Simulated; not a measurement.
# Si2Os2Ho, PBE: a self-consistent calculation at fixed positions

Program: an electronic-structure code (development build), plane waves with its own PAW datasets. The cell matches entry 1538240 of the Crystallography Open Database, at 1.019 times its volume per atom.

## Input

Lengths are in Å, energies in eV and positions fractional. Keys for the starting density, mixing and convergence are left out.

```yaml
crystal:
  lattice:
    - [0.0, 4.150692, 0.0]
    - [4.150692, 0.0, 0.0]
    - [2.075346, 2.075346, -4.86394]
  atoms:
    - { symbol: Si, position: [0.381, 0.381, 0.238] }
    - { symbol: Si, position: [0.619, 0.619, 0.762] }
    - { symbol: Os, position: [0.75, 0.25, 0.5] }
    - { symbol: Os, position: [0.25, 0.75, 0.5] }
    - { symbol: Ho, position: [0.0, 0.0, 0.0] }
kpoints:
  mp_grid: { grid: [5, 5, 4], shift: [0.5, 0.5, 0.0] }
magnetization:
  spin_polarized: false
scf:
  occupations: { method: fermi_dirac }
  lower_state_search: "off"
hamiltonian:
  pseudopotentials: { kind: paw }
  xc: pbe
basis:
  ecutwfc: 420
```

## Result

- Free energy: -35360.8042 eV per cell, -7072.1608 eV per atom (its zero depends on the PAW datasets)
- Energy extrapolated to zero smearing: -35360.4300 eV per cell
- Valence electrons: 61
- k-points at the start of the run: 33
- Spin: not polarised

Electrons near each atom are the smooth valence density's integral over a sphere (radii in Å: Si 1.40, Os 1.40, Ho 1.40). The spheres may overlap, only waves up to 11 Å⁻¹ are summed, and the values aren't ionic charges.

| Atom | Electrons |
|---|---|
| Si 1 | 4.07 |
| Si 2 | 4.07 |
| Os 3 | 15.04 |
| Os 4 | 15.04 |
| Ho 5 | 18.96 |

Long-wave Fourier components of the smooth valence density, as its integral over the cell times exp(-iG·r), in electrons:

| h k l | d, Å | Re | Im |
|---|---|---|---|
| 0 0 1 | 4.864 | -7.91 | 0.00 |
| 0 1 0 | 3.818 | 12.9 | 0.00 |
| 0 1 1 | 3.818 | 12.9 | 0.00 |
| 1 0 0 | 3.818 | 12.9 | 0.00 |
| 1 0 1 | 3.818 | 12.9 | 0.00 |
| 1 1 1 | 2.935 | -2.36 | 0.00 |
| 1 -1 0 | 2.935 | -2.36 | 0.00 |
| 0 1 2 | 2.555 | 12.8 | 0.00 |
| 0 1 -1 | 2.555 | 12.8 | 0.00 |
| 1 0 2 | 2.555 | 12.8 | 0.00 |
| 1 0 -1 | 2.555 | 12.8 | 0.00 |
| 1 1 0 | 2.513 | 26.6 | 0.00 |
| 1 1 2 | 2.513 | 26.6 | 0.00 |
| 1 -1 1 | 2.513 | 26.6 | 0.00 |

This state isn't known to be the ground state.
